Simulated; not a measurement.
# Rb2PbCl6, a composed functional: a self-consistent calculation at fixed positions

Program: an electronic-structure code (development build), plane waves with its own PAW datasets. The cell is strained, with displaced atoms. It was generated, and needn't be a real material.

## Input

Lengths are in Å, energies in eV and positions fractional. Keys for the starting density, mixing and convergence are left out.

```yaml
crystal:
  lattice:
    - [0.071365, 5.093636, 5.11018]
    - [5.111064, 0.104618, 5.076927]
    - [5.118917, 5.068236, 0.096765]
  atoms:
    - { symbol: Rb, position: [0.251669, 0.244265, 0.256355] }
    - { symbol: Rb, position: [0.749872, 0.747969, 0.752501] }
    - { symbol: Pb, position: [0.003986, 0.011783, 0.99376] }
    - { symbol: Cl, position: [0.751942, 0.238285, 0.241067] }
    - { symbol: Cl, position: [0.244221, 0.75412, 0.246274] }
    - { symbol: Cl, position: [0.227995, 0.759465, 0.766538] }
    - { symbol: Cl, position: [0.754968, 0.237742, 0.770839] }
    - { symbol: Cl, position: [0.234789, 0.236238, 0.766459] }
    - { symbol: Cl, position: [0.757539, 0.76348, 0.234651] }
kpoints:
  mp_grid: { grid: [3, 3, 3], shift: [0.5, 0.5, 0.5] }
magnetization:
  spin_polarized: false
scf:
  occupations: { method: cold, width: 0.021 }
  lower_state_search: "off"
hamiltonian:
  pseudopotentials: { kind: paw }
  xc: { exchange: r2scan, correlation: pbe }
basis:
  ecutwfc: 500
```

## Result

- Free energy: -24989.9888 eV per cell, -2776.6654 eV per atom (its zero depends on the PAW datasets)
- Energy extrapolated to zero smearing: -24989.9888 eV per cell
- Valence electrons: 74
- k-points at the start of the run: 14
- Spin: not polarised

Electrons near each atom are the smooth valence density's integral over a sphere (radii in Å: Rb 1.40, Pb 1.40, Cl 1.28). The spheres may overlap, only waves up to 11 Å⁻¹ are summed, and the values aren't ionic charges.

| Atom | Electrons |
|---|---|
| Rb 1 | 7.45 |
| Rb 2 | 7.45 |
| Pb 3 | 12.22 |
| Cl 4 | 6.30 |
| Cl 5 | 6.27 |
| Cl 6 | 6.29 |
| Cl 7 | 6.31 |
| Cl 8 | 6.34 |
| Cl 9 | 6.27 |

Long-wave Fourier components of the smooth valence density, as the integral over the cell of the density times exp(-iG·r), in electrons:

| h k l | d, Å | Re | Im |
|---|---|---|---|
| 1 1 1 | 5.937 | 13.7 | -0.57 |
| 1 0 0 | 5.827 | 13.4 | -0.15 |
| 0 0 1 | 5.787 | 14.1 | 0.29 |
| 0 1 0 | 5.775 | 13.8 | -0.71 |
| 0 1 1 | 5.079 | 8.87 | -0.49 |
| 1 1 0 | 5.044 | 8.83 | -0.50 |
| 1 0 1 | 5.027 | 8.79 | 1.81 |
| 2 1 1 | 3.607 | 10.0 | -0.13 |
| 1 2 1 | 3.601 | 10.1 | -1.67 |
| 1 1 2 | 3.601 | 10.2 | 0.10 |
| 1 0 -1 | 3.557 | 10.1 | -0.83 |
| 1 -1 0 | 3.545 | 9.98 | 0.04 |
| 0 1 -1 | 3.516 | 10.0 | -0.90 |
| 1 2 2 | 3.089 | 6.86 | -0.81 |

This state isn't known to be the ground state.
